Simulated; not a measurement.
# Ce2B2Pd6, PBE: a self-consistent calculation at fixed positions

Program: an electronic-structure code (development build), plane waves with its own PAW datasets. The cell is a known structure type with other elements put in, at an estimated volume. It was generated, and needn't be a real material.

## Input

Lengths are in Å, energies in eV and positions fractional. Keys for the starting density, mixing and convergence are left out.

```yaml
crystal:
  lattice:
    - [4.248067, 0.0, 4.248067]
    - [0.0, 4.248067, 0.0]
    - [4.248067, 0.0, -4.248067]
  atoms:
    - { symbol: Ce, position: [0.0, 0.0, 0.0], spin: 1.0 }
    - { symbol: Ce, position: [0.5, 0.0, 0.5], spin: 1.0 }
    - { symbol: B, position: [0.0, 0.5, 0.5] }
    - { symbol: B, position: [0.5, 0.5, 0.0] }
    - { symbol: Pd, position: [0.25, 0.5, 0.75], spin: 1.0 }
    - { symbol: Pd, position: [0.75, 0.5, 0.25], spin: 1.0 }
    - { symbol: Pd, position: [0.0, 0.0, 0.5], spin: 1.0 }
    - { symbol: Pd, position: [0.5, 0.0, 0.0], spin: 1.0 }
    - { symbol: Pd, position: [0.25, 0.5, 0.25], spin: 1.0 }
    - { symbol: Pd, position: [0.75, 0.5, 0.75], spin: 1.0 }
kpoints:
  mp_grid: { grid: [3, 4, 3], shift: [0.0, 0.5, 0.0] }
magnetization:
  spin_polarized: true
scf:
  occupations: { method: fermi_dirac }
hamiltonian:
  pseudopotentials: { kind: paw }
  xc: pbe
basis:
  ecutwfc: 420
```

## Result

- Free energy: -55304.6685 eV per cell, -5530.4669 eV per atom (its zero depends on the PAW datasets)
- Energy extrapolated to zero smearing: -55304.4133 eV per cell
- Valence electrons: 138
- k-points at the start of the run: 6
- Spin: collinear
- Total spin moment of the cell: about 1.4 μB

Electrons near each atom are the smooth valence density's integral over a sphere (radii in Å: Ce 1.40, B 1.15, Pd 1.40). The spheres may overlap, only waves up to 11 Å⁻¹ are summed, and the values aren't ionic charges. The spin moments are the program's own, from other spheres that don't overlap.

| Atom | Electrons | Spin moment, μB |
|---|---|---|
| Ce 1 | 9.43 | 0.71 |
| Ce 2 | 9.43 | 0.71 |
| B 3 | 3.21 | -0.01 |
| B 4 | 3.21 | -0.01 |
| Pd 5 | 17.59 | -0.01 |
| Pd 6 | 17.59 | -0.01 |
| Pd 7 | 17.59 | 0.00 |
| Pd 8 | 17.59 | 0.00 |
| Pd 9 | 17.59 | -0.01 |
| Pd 10 | 17.59 | -0.01 |

Long-wave Fourier components of the smooth valence density, as its integral over the cell times exp(-iG·r), in electrons:

| h k l | d, Å | Re | Im |
|---|---|---|---|
| 0 1 0 | 4.248 | -18.4 | 0.00 |
| 1 0 1 | 4.248 | -18.4 | 0.00 |
| 1 0 -1 | 4.248 | -18.4 | 0.00 |
| 0 0 2 | 3.004 | -11.5 | 0.00 |
| 1 1 1 | 3.004 | -11.5 | 0.00 |
| 1 1 -1 | 3.004 | -11.5 | 0.00 |
| 1 -1 1 | 3.004 | -11.5 | 0.00 |
| 1 -1 -1 | 3.004 | -11.5 | 0.00 |
| 2 0 0 | 3.004 | -11.5 | 0.00 |
| 0 1 2 | 2.453 | 61.9 | 0.00 |
| 0 1 -2 | 2.453 | 61.9 | 0.00 |
| 2 1 0 | 2.453 | 61.9 | 0.00 |
| 2 -1 0 | 2.453 | 61.9 | 0.00 |
| 0 2 0 | 2.124 | 53.3 | 0.00 |

This state isn't known to be the ground state. An open f shell has many self-consistent states, and a run often ends in a higher one.
